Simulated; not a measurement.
# Fe6Ge6Zr, a composed functional +U: a self-consistent calculation at fixed positions

Program: an electronic-structure code (development build), plane waves with its own PAW datasets. The cell matches entry 1525979 of the Crystallography Open Database, at 0.962 times its volume per atom.

## Input

Lengths are in Å, energies in eV and positions fractional. Keys for the starting density, mixing and convergence are left out.

```yaml
crystal:
  lattice:
    - [4.9759432, 0.0, 0.0]
    - [-2.4879716, 4.30928921, 0.0]
    - [0.0, 0.0, 7.92340727]
  atoms:
    - { symbol: Fe, position: [0.5, 0.0, 0.249] }
    - { symbol: Fe, position: [0.5, 0.5, 0.249] }
    - { symbol: Fe, position: [0.0, 0.5, 0.249] }
    - { symbol: Fe, position: [0.0, 0.5, 0.751] }
    - { symbol: Fe, position: [0.5, 0.5, 0.751] }
    - { symbol: Fe, position: [0.5, 0.0, 0.751] }
    - { symbol: Ge, position: [0.3333, 0.6667, 0.5] }
    - { symbol: Ge, position: [0.6666, 0.3333, 0.5] }
    - { symbol: Zr, position: [0.0, 0.0, 0.0] }
    - { symbol: Ge, position: [0.0, 0.0, 0.155] }
    - { symbol: Ge, position: [0.0, 0.0, 0.845] }
    - { symbol: Ge, position: [0.3333, 0.6667, 0.0] }
    - { symbol: Ge, position: [0.6666, 0.3333, 0.0] }
kpoints:
  mp_grid: { grid: [4, 4, 3], shift: [0.0, 0.0, 0.5] }
magnetization:
  spin_polarized: false
scf:
  occupations: { method: fermi_dirac, width: 0.1034 }
  lower_state_search: "off"
hamiltonian:
  pseudopotentials: { kind: paw }
  xc: { exchange: { rpbe: 0.43, b88: 0.57 }, correlation: lda }
  hubbard: { projectors: atomic, sites: [{ species: Fe, l: d, u_eff: 5.38 }] }
basis:
  ecutwfc: 420
```

## Result

- Free energy: -57198.5322 eV per cell, -4399.8871 eV per atom (its zero depends on the PAW datasets)
- Energy extrapolated to zero smearing: -57198.4217 eV per cell
- Valence electrons: 192
- k-points at the start of the run: 14
- Spin: not polarised

Electrons near each atom are the smooth valence density's integral over a sphere (radii in Å: Fe 1.40, Ge 1.40, Zr 1.40). The spheres may overlap, only waves up to 11 Å⁻¹ are summed, and the values aren't ionic charges.

| Atom | Electrons |
|---|---|
| Fe 1 | 16.29 |
| Fe 2 | 16.29 |
| Fe 3 | 16.29 |
| Fe 4 | 16.29 |
| Fe 5 | 16.29 |
| Fe 6 | 16.29 |
| Ge 7 | 13.14 |
| Ge 8 | 13.14 |
| Zr 9 | 27.21 |
| Ge 10 | 18.60 |
| Ge 11 | 18.60 |
| Ge 12 | 13.49 |
| Ge 13 | 13.49 |

Eigenvalues of the Hubbard occupation matrices (for one spin):

- Fe 1 3d: 0.28 0.79 0.85 0.94 0.94
- Fe 2 3d: 0.28 0.79 0.85 0.94 0.94
- Fe 3 3d: 0.28 0.79 0.85 0.94 0.94
- Fe 4 3d: 0.28 0.79 0.85 0.94 0.94
- Fe 5 3d: 0.28 0.79 0.85 0.94 0.94
- Fe 6 3d: 0.28 0.79 0.85 0.94 0.94

Long-wave Fourier components of the smooth valence density, as its integral over the cell times exp(-iG·r), in electrons:

| h k l | d, Å | Re | Im |
|---|---|---|---|
| 0 0 1 | 7.923 | 26.1 | 0.00 |
| 1 0 0 | 4.309 | -18.5 | -0.01 |
| 1 -1 0 | 4.309 | -18.5 | -0.01 |
| 0 1 0 | 4.309 | -18.5 | 0.00 |
| 0 0 2 | 3.962 | -34.3 | 0.00 |
| 1 0 1 | 3.786 | 20.1 | 0.00 |
| 1 0 -1 | 3.786 | 20.1 | 0.00 |
| 1 -1 1 | 3.786 | 20.1 | 0.00 |
| 1 -1 -1 | 3.786 | 20.1 | 0.00 |
| 0 1 1 | 3.786 | 20.1 | 0.00 |
| 0 1 -1 | 3.786 | 20.1 | 0.00 |
| 1 0 2 | 2.917 | 3.12 | -0.01 |
| 1 0 -2 | 2.917 | 3.12 | -0.01 |
| 1 -1 2 | 2.917 | 3.12 | -0.01 |

This state isn't known to be the ground state.
